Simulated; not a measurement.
# LaAg, a composed functional: a self-consistent calculation at fixed positions

Program: an electronic-structure code (development build), plane waves with its own PAW datasets. The cell matches entry 9008798 of the Crystallography Open Database, at 1.018 times its volume per atom.

## Input

Lengths are in Å, energies in eV and positions fractional. Keys for the starting density, mixing and convergence are left out.

```yaml
crystal:
  lattice:
    - [3.782583, 0.0, 0.0]
    - [0.0, 3.782583, 0.0]
    - [0.0, 0.0, 3.782583]
  atoms:
    - { symbol: La, position: [0.5, 0.5, 0.5] }
    - { symbol: Ag, position: [0.0, 0.0, 0.0] }
kpoints:
  mp_grid: { grid: [5, 5, 5], shift: [0.0, 0.0, 0.0] }
magnetization:
  spin_polarized: false
scf:
  occupations: { method: gaussian, width: 0.0204 }
  lower_state_search: "off"
hamiltonian:
  pseudopotentials: { kind: paw }
  xc: { exchange: r2scan, correlation: pbesol }
basis:
  ecutwfc: 500
```

## Result

- Free energy: -13887.6898 eV per cell, -6943.8449 eV per atom (its zero depends on the PAW datasets)
- Energy extrapolated to zero smearing: -13887.6890 eV per cell
- Valence electrons: 30
- k-points at the start of the run: 10
- Spin: not polarised

Electrons near each atom are the smooth valence density's integral over a sphere (radii in Å: La 1.40, Ag 1.40). The spheres may overlap, only waves up to 11 Å⁻¹ are summed, and the values aren't ionic charges.

| Atom | Electrons |
|---|---|
| La 1 | 8.18 |
| Ag 2 | 18.14 |

Long-wave Fourier components of the smooth valence density, as its integral over the cell times exp(-iG·r), in electrons:

| h k l | d, Å | Re | Im |
|---|---|---|---|
| 0 0 1 | 3.783 | 9.12 | 0.00 |
| 0 1 0 | 3.783 | 9.12 | 0.00 |
| 1 0 0 | 3.783 | 9.12 | 0.00 |
| 0 1 1 | 2.675 | 14.7 | 0.00 |
| 0 1 -1 | 2.675 | 14.7 | 0.00 |
| 1 0 1 | 2.675 | 14.7 | 0.00 |
| 1 0 -1 | 2.675 | 14.7 | 0.00 |
| 1 1 0 | 2.675 | 14.7 | 0.00 |
| 1 -1 0 | 2.675 | 14.7 | 0.00 |
| 1 1 1 | 2.184 | 7.23 | 0.00 |
| 1 1 -1 | 2.184 | 7.23 | 0.00 |
| 1 -1 1 | 2.184 | 7.23 | 0.00 |
| 1 -1 -1 | 2.184 | 7.23 | 0.00 |
| 0 0 2 | 1.891 | 8.74 | 0.00 |

This state isn't known to be the ground state.
